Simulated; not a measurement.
# Lu2Si2Au2, r2SCAN: a self-consistent calculation at fixed positions

Program: an electronic-structure code (development build), plane waves with its own PAW datasets. The cell is strained, with displaced atoms. It was generated, and needn't be a real material.

## Input

Lengths are in Å, energies in eV and positions fractional. Keys for the starting density, mixing and convergence are left out.

```yaml
crystal:
  lattice:
    - [2.18127, 3.694402, 0.1177]
    - [-2.050479, 3.61889, 0.128023]
    - [-0.017301, 0.237755, 7.185617]
  atoms:
    - { symbol: Lu, position: [0.005608, 0.992937, 0.999276] }
    - { symbol: Lu, position: [0.997831, 0.964672, 0.530864] }
    - { symbol: Si, position: [0.3647, 0.291363, 0.295988] }
    - { symbol: Si, position: [0.318451, 0.372716, 0.704617] }
    - { symbol: Au, position: [0.646267, 0.686647, 0.223117] }
    - { symbol: Au, position: [0.651237, 0.684704, 0.756028] }
kpoints:
  mp_grid: { grid: [5, 5, 3], shift: [0.0, 0.0, 0.0] }
magnetization:
  spin_polarized: false
scf:
  occupations: { method: gaussian, width: 0.2006 }
  lower_state_search: "off"
hamiltonian:
  pseudopotentials: { kind: paw }
  xc: r2scan
basis:
  ecutwfc: 500
```

## Result

- Free energy: -57096.1862 eV per cell, -9516.0310 eV per atom (its zero depends on the PAW datasets)
- Energy extrapolated to zero smearing: -57096.1715 eV per cell
- Valence electrons: 96
- k-points at the start of the run: 38
- Spin: not polarised

Electrons near each atom are the smooth valence density's integral over a sphere (radii in Å: Lu 1.40, Si 1.40, Au 1.40). The spheres may overlap, only waves up to 11 Å⁻¹ are summed, and the values aren't ionic charges.

| Atom | Electrons |
|---|---|
| Lu 1 | 22.86 |
| Lu 2 | 23.12 |
| Si 3 | 3.63 |
| Si 4 | 3.81 |
| Au 5 | 18.21 |
| Au 6 | 18.26 |

Long-wave Fourier components of the smooth valence density, as the integral over the cell of the density times exp(-iG·r), in electrons:

| h k l | d, Å | Re | Im |
|---|---|---|---|
| 0 0 1 | 7.173 | 2.13 | 4.75 |
| 1 0 0 | 3.718 | 20.1 | 18.8 |
| 1 1 0 | 3.649 | 22.2 | -15.8 |
| 0 1 0 | 3.604 | 25.1 | 27.1 |
| 0 0 2 | 3.587 | 7.57 | -10.5 |
| 1 1 1 | 3.344 | -1.14 | -3.59 |
| 1 0 1 | 3.340 | -1.05 | 6.12 |
| 0 1 1 | 3.271 | -1.08 | 2.63 |
| 1 0 -1 | 3.264 | -0.69 | -2.20 |
| 0 1 -1 | 3.171 | 1.29 | -2.74 |
| 1 1 -1 | 3.168 | 0.77 | -10.2 |
| 1 1 2 | 2.648 | 40.0 | 15.3 |
| 1 0 2 | 2.619 | 44.7 | -19.6 |
| 0 1 2 | 2.593 | 41.7 | -17.7 |

This state isn't known to be the ground state.
